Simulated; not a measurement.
# Na5ReF6, r2SCAN: a self-consistent calculation at fixed positions

Program: an electronic-structure code (development build), plane waves with its own PAW datasets. The cell is a known structure type with other elements put in, at an estimated volume. It was generated, and needn't be a real material.

## Input

Lengths are in Å, energies in eV and positions fractional. Keys for the starting density, mixing and convergence are left out.

```yaml
crystal:
  lattice:
    - [2.92638208, 4.49239751, 0.0]
    - [2.92638208, -4.49239751, 0.0]
    - [2.06877534, 0.0, -5.3865242]
  atoms:
    - { symbol: Na, position: [0.6667, 0.3333, 0.0] }
    - { symbol: Na, position: [0.3333, 0.6667, 0.0] }
    - { symbol: Na, position: [0.8263, 0.1737, 0.5] }
    - { symbol: Na, position: [0.1737, 0.8263, 0.5] }
    - { symbol: Na, position: [0.5, 0.5, 0.5] }
    - { symbol: Re, position: [0.0, 0.0, 0.0] }
    - { symbol: F, position: [0.6552, 0.9306, 0.2129] }
    - { symbol: F, position: [0.0694, 0.3448, 0.7871] }
    - { symbol: F, position: [0.3448, 0.0694, 0.7871] }
    - { symbol: F, position: [0.9306, 0.6552, 0.2129] }
    - { symbol: F, position: [0.7974, 0.7974, 0.7994] }
    - { symbol: F, position: [0.2026, 0.2026, 0.2006] }
kpoints:
  mp_grid: { grid: [4, 4, 4], shift: [0.0, 0.0, 0.5] }
magnetization:
  spin_polarized: false
scf:
  occupations: { method: fermi_dirac }
  lower_state_search: "off"
hamiltonian:
  pseudopotentials: { kind: paw }
  xc: r2scan
basis:
  ecutwfc: 500
```

## Result

- Free energy: -23184.0278 eV per cell, -1932.0023 eV per atom (its zero depends on the PAW datasets)
- Energy extrapolated to zero smearing: -23183.8929 eV per cell
- Valence electrons: 102
- k-points at the start of the run: 20
- Spin: not polarised

Electrons near each atom are the smooth valence density's integral over a sphere (radii in Å: Na 1.40, Re 1.40, F 0.96). The spheres may overlap, only waves up to 11 Å⁻¹ are summed, and the values aren't ionic charges.

| Atom | Electrons |
|---|---|
| Na 1 | 8.51 |
| Na 2 | 8.51 |
| Na 3 | 8.42 |
| Na 4 | 8.42 |
| Na 5 | 8.51 |
| Re 6 | 15.49 |
| F 7 | 6.88 |
| F 8 | 6.88 |
| F 9 | 6.88 |
| F 10 | 6.88 |
| F 11 | 6.84 |
| F 12 | 6.84 |

Long-wave Fourier components of the smooth valence density, as its integral over the cell times exp(-iG·r), in electrons:

| h k l | d, Å | Re | Im |
|---|---|---|---|
| 0 0 1 | 5.386 | 14.3 | 0.00 |
| 0 1 0 | 4.668 | 11.4 | 0.00 |
| 1 0 0 | 4.668 | 11.4 | 0.00 |
| 1 -1 0 | 4.492 | 11.1 | 0.00 |
| 0 1 1 | 4.226 | 9.91 | 0.00 |
| 1 0 1 | 4.226 | 9.91 | 0.00 |
| 1 -1 1 | 3.450 | 6.21 | 0.00 |
| 1 -1 -1 | 3.450 | 6.21 | 0.00 |
| 0 1 -1 | 3.090 | 1.02 | 0.00 |
| 1 0 -1 | 3.090 | 1.02 | 0.00 |
| 1 1 1 | 2.890 | -0.50 | 0.00 |
| 1 1 0 | 2.732 | 13.0 | 0.00 |
| 0 1 2 | 2.721 | -5.02 | 0.00 |
| 1 0 2 | 2.721 | -5.02 | 0.00 |

This state isn't known to be the ground state.
